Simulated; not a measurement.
# V4Mg4O12, PBE: a self-consistent calculation at fixed positions

Program: an electronic-structure code (development build), plane waves with its own PAW datasets. The cell matches entry 1527260 of the Crystallography Open Database, at 0.972 times its volume per atom.

## Input

Lengths are in Å, energies in eV and positions fractional. Keys for the starting density, mixing and convergence are left out.

```yaml
crystal:
  lattice:
    - [5.24038546, 0.0, 0.0]
    - [0.0, 9.92216623, 0.0]
    - [0.0, 0.0, -5.1888829]
  atoms:
    - { symbol: V, position: [0.0, 0.3263, 0.0], spin: 2.0 }
    - { symbol: V, position: [0.5, 0.8263, 0.0], spin: 2.0 }
    - { symbol: V, position: [0.0, 0.6737, 0.0], spin: 2.0 }
    - { symbol: V, position: [0.5, 0.1737, 0.0], spin: 2.0 }
    - { symbol: Mg, position: [0.0, 0.1887, 0.5], spin: 0.0 }
    - { symbol: Mg, position: [0.5, 0.6887, 0.5], spin: 0.0 }
    - { symbol: Mg, position: [0.0, 0.8113, 0.5], spin: 0.0 }
    - { symbol: Mg, position: [0.5, 0.3113, 0.5], spin: 0.0 }
    - { symbol: O, position: [0.25, 0.25, 0.752], spin: 0.0 }
    - { symbol: O, position: [0.75, 0.75, 0.752], spin: 0.0 }
    - { symbol: O, position: [0.25, 0.75, 0.248], spin: 0.0 }
    - { symbol: O, position: [0.75, 0.25, 0.248], spin: 0.0 }
    - { symbol: O, position: [0.25, 0.25, 0.248], spin: 0.0 }
    - { symbol: O, position: [0.75, 0.75, 0.248], spin: 0.0 }
    - { symbol: O, position: [0.25, 0.75, 0.752], spin: 0.0 }
    - { symbol: O, position: [0.75, 0.25, 0.752], spin: 0.0 }
    - { symbol: O, position: [0.0, 0.0, 0.5], spin: 0.0 }
    - { symbol: O, position: [0.5, 0.5, 0.5], spin: 0.0 }
    - { symbol: O, position: [0.0, 0.5, 0.0], spin: 0.0 }
    - { symbol: O, position: [0.5, 0.0, 0.0], spin: 0.0 }
kpoints:
  mp_grid: { grid: [4, 2, 4], shift: [0.0, 0.5, 0.0] }
magnetization:
  spin_polarized: true
scf:
  occupations: { method: fermi_dirac }
hamiltonian:
  pseudopotentials: { kind: paw }
  xc: pbe
basis:
  ecutwfc: 420
```

## Result

- Free energy: -26168.1764 eV per cell, -1308.4088 eV per atom (its zero depends on the PAW datasets)
- Energy extrapolated to zero smearing: -26167.9851 eV per cell
- Valence electrons: 164
- k-points at the start of the run: 9
- Spin: collinear
- Total spin moment of the cell: about 4.0 μB

Electrons near each atom are the smooth valence density's integral over a sphere (radii in Å: V 1.40, Mg 1.40, O 0.95). The spheres may overlap, only waves up to 11 Å⁻¹ are summed, and the values aren't ionic charges. The spin moments are the program's own, from other spheres that don't overlap.

| Atom | Electrons | Spin moment, μB |
|---|---|---|
| V 1 | 13.21 | 0.88 |
| V 2 | 13.21 | 0.88 |
| V 3 | 13.21 | 0.88 |
| V 4 | 13.21 | 0.88 |
| Mg 5 | 10.43 | 0.00 |
| Mg 6 | 10.43 | 0.00 |
| Mg 7 | 10.43 | 0.00 |
| Mg 8 | 10.43 | 0.00 |
| O 9 | 5.77 | -0.02 |
| O 10 | 5.77 | -0.02 |
| O 11 | 5.77 | -0.02 |
| O 12 | 5.77 | -0.02 |
| O 13 | 5.77 | -0.02 |
| O 14 | 5.77 | -0.02 |
| O 15 | 5.77 | -0.02 |
| O 16 | 5.77 | -0.02 |
| O 17 | 5.61 | -0.31 |
| O 18 | 5.61 | -0.31 |
| O 19 | 5.80 | -0.08 |
| O 20 | 5.80 | -0.08 |

Long-wave Fourier components of the smooth valence density, as the integral over the cell of the density times exp(-iG·r), in electrons:

| h k l | d, Å | Re | Im |
|---|---|---|---|
| 0 0 1 | 5.189 | 8.67 | 0.00 |
| 0 2 0 | 4.961 | -70.1 | 0.00 |
| 1 1 0 | 4.634 | -5.92 | 0.00 |
| 1 -1 0 | 4.634 | -5.92 | 0.00 |
| 0 2 1 | 3.586 | -0.07 | 0.00 |
| 0 2 -1 | 3.586 | -0.07 | 0.00 |
| 1 1 1 | 3.456 | -47.5 | 0.00 |
| 1 1 -1 | 3.456 | -47.5 | 0.00 |
| 1 -1 1 | 3.456 | -47.5 | 0.00 |
| 1 -1 -1 | 3.456 | -47.5 | 0.00 |
| 1 3 0 | 2.797 | 5.83 | 0.00 |
| 1 -3 0 | 2.797 | 5.83 | 0.00 |
| 2 0 0 | 2.620 | 39.6 | 0.00 |
| 0 0 2 | 2.594 | 39.5 | 0.00 |

This state isn't known to be the ground state.
